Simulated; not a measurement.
# BrCr3O6, LDA with on-site exact exchange: a self-consistent calculation at fixed positions

Program: an electronic-structure code (development build), plane waves with its own PAW datasets. The cell is a known structure type with other elements put in, at an estimated volume. It was generated, and needn't be a real material.

## Input

Lengths are in Å, energies in eV and positions fractional. Keys for the starting density, mixing and convergence are left out.

```yaml
crystal:
  lattice:
    - [2.56379084, 4.44061142, 0.0]
    - [-2.56379084, 4.44061142, 0.0]
    - [-2.56379084, 1.48020049, 4.60595998]
  atoms:
    - { symbol: Br, position: [0.70847, 0.58306, 0.12551] }
    - { symbol: Cr, position: [0.50655, 0.9869, 0.51975], spin: 3.0 }
    - { symbol: Cr, position: [0.2144, 0.5712, 0.6432], spin: 3.0 }
    - { symbol: Cr, position: [0.01272, 0.97456, 0.03806], spin: 3.0 }
    - { symbol: O, position: [0.9143, 0.4711, 0.8535] }
    - { symbol: O, position: [0.6146, 0.0608, 0.8535] }
    - { symbol: O, position: [0.3246, 0.7611, 0.8535] }
    - { symbol: O, position: [0.4383, 0.7511, 0.3359] }
    - { symbol: O, position: [0.8106, 0.1024, 0.3359] }
    - { symbol: O, position: [0.087, 0.4747, 0.3359] }
kpoints:
  mp_grid: { grid: [4, 5, 4], shift: [0.0, 0.0, 0.0] }
magnetization:
  spin_polarized: true
scf:
  occupations: { method: cold, width: 0.2248 }
  lower_state_search: full
hamiltonian:
  pseudopotentials: { kind: paw }
  xc: lda
  hubbard:
    projectors: all-electron-ortho-atomic
    sites: [{ species: Cr, l: d, exx: { coeff: 0.23 } }]
basis:
  ecutwfc: 420
```

## Result

- Free energy: -15976.6488 eV per cell, -1597.6649 eV per atom (its zero depends on the PAW datasets)
- Energy extrapolated to zero smearing: -15976.6583 eV per cell
- Valence electrons: 85
- k-points at the start of the run: 42
- Spin: collinear
- Total spin moment of the cell: about 3.1 μB

Electrons near each atom are the smooth valence density's integral over a sphere (radii in Å: Br 1.40, Cr 1.40, O 0.95). The spheres may overlap, only waves up to 11 Å⁻¹ are summed, and the values aren't ionic charges. The spin moments are the program's own, from other spheres that don't overlap.

| Atom | Electrons | Spin moment, μB |
|---|---|---|
| Br 1 | 7.14 | -0.01 |
| Cr 2 | 13.53 | 2.84 |
| Cr 3 | 13.53 | -2.85 |
| Cr 4 | 13.65 | 2.54 |
| O 5 | 5.72 | -0.01 |
| O 6 | 5.72 | 0.02 |
| O 7 | 5.71 | -0.01 |
| O 8 | 5.70 | -0.02 |
| O 9 | 5.70 | -0.01 |
| O 10 | 5.71 | -0.03 |

Long-wave Fourier components of the smooth valence density, as its integral over the cell times exp(-iG·r), in electrons:

| h k l | d, Å | Re | Im |
|---|---|---|---|
| 0 0 1 | 4.606 | -2.81 | 3.58 |
| 0 1 1 | 4.228 | 1.12 | -5.68 |
| 1 0 0 | 4.228 | 1.09 | -5.71 |
| 1 1 0 | 4.228 | 1.11 | 5.68 |
| 0 1 0 | 3.736 | 7.41 | 12.2 |
| 1 0 -1 | 3.736 | 7.43 | 12.2 |
| 1 1 1 | 3.736 | 7.41 | -12.2 |
| 1 1 -1 | 2.727 | 21.0 | -2.83 |
| 0 1 2 | 2.727 | 20.9 | 2.80 |
| 1 0 1 | 2.727 | 21.0 | 2.85 |
| 1 -1 -1 | 2.564 | 15.6 | -0.22 |
| 1 2 1 | 2.564 | 15.5 | -0.22 |
| 2 1 0 | 2.564 | 15.5 | 0.22 |
| 0 1 -1 | 2.346 | 6.07 | 4.38 |

This state isn't known to be the ground state.
